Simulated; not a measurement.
# Se2Pd2O6, a composed functional: a self-consistent calculation at fixed positions

Program: an electronic-structure code (development build), plane waves with its own PAW datasets. The cell is strained, with displaced atoms. It was generated, and needn't be a real material.

## Input

Lengths are in Å, energies in eV and positions fractional. Keys for the starting density, mixing and convergence are left out.

```yaml
crystal:
  lattice:
    - [4.005623, 0.002363, 0.000671]
    - [0.003899, 6.612536, -0.046177]
    - [-0.701421, -0.044072, 6.15907]
  atoms:
    - { symbol: Se, position: [0.539152, 0.241897, 0.335247] }
    - { symbol: Se, position: [0.440935, 0.751695, 0.678375] }
    - { symbol: Pd, position: [7.4e-05, 0.999736, 0.007667] }
    - { symbol: Pd, position: [0.996757, 0.49244, 0.013134] }
    - { symbol: O, position: [0.307285, 0.04977, 0.276797] }
    - { symbol: O, position: [0.668705, 0.538618, 0.724767] }
    - { symbol: O, position: [0.681743, 0.975713, 0.694157] }
    - { symbol: O, position: [0.290886, 0.467196, 0.280942] }
    - { symbol: O, position: [0.70142, 0.240556, 0.058606] }
    - { symbol: O, position: [0.305552, 0.745658, 0.94314] }
kpoints:
  mp_grid: { grid: [3, 2, 2], shift: [0, 0, 0] }
magnetization:
  spin_polarized: false
scf:
  occupations: { method: gaussian, width: 0.1908 }
hamiltonian:
  pseudopotentials: { kind: paw }
  xc:
    exchange: pbe
    correlation: pbe
    exx: { coeff: 0.358, omega: 0.22 }
basis:
  ecutwfc: 420
```

## Result

The hybrid ran on the mesh above. Its free energy and density were then corrected to a 5×3×3 mesh, by adding the change that a PBE run showed between the two meshes.

- Free energy: -28287.8482 eV per cell, -2828.7848 eV per atom (its zero depends on the PAW datasets)
- Valence electrons: 104
- k-points at the start of the run: 8
- Spin: not polarised

Electrons near each atom are the smooth valence density's integral over a sphere (radii in Å: Se 1.40, Pd 1.40, O 0.95). The spheres may overlap, only waves up to 11 Å⁻¹ are summed, and the values aren't ionic charges.

| Atom | Electrons |
|---|---|
| Se 1 | 16.36 |
| Se 2 | 16.32 |
| Pd 3 | 17.29 |
| Pd 4 | 17.32 |
| O 5 | 5.94 |
| O 6 | 5.78 |
| O 7 | 5.67 |
| O 8 | 5.72 |
| O 9 | 5.67 |
| O 10 | 5.72 |

Long-wave Fourier components of the smooth valence density, as its integral over the cell times exp(-iG·r), in electrons:

| h k l | d, Å | Re | Im |
|---|---|---|---|
| 0 1 0 | 6.612 | 0.98 | -1.36 |
| 0 0 1 | 6.159 | 24.1 | -1.73 |
| 0 1 -1 | 4.539 | 30.1 | 0.41 |
| 0 1 1 | 4.475 | -31.9 | 0.15 |
| 1 0 0 | 3.980 | -6.88 | -1.74 |
| 1 0 -1 | 3.529 | 42.6 | 3.32 |
| 1 -1 0 | 3.410 | -12.8 | 1.19 |
| 1 1 0 | 3.409 | 11.2 | 0.28 |
| 0 2 0 | 3.306 | 9.89 | -2.15 |
| 1 0 1 | 3.183 | 25.1 | -2.81 |
| 1 1 -1 | 3.124 | -14.7 | -6.03 |
| 1 -1 -1 | 3.104 | 15.3 | 1.03 |
| 0 0 2 | 3.079 | 2.29 | -3.30 |
| 0 2 -1 | 2.930 | 22.0 | 2.40 |

This state isn't known to be the ground state.
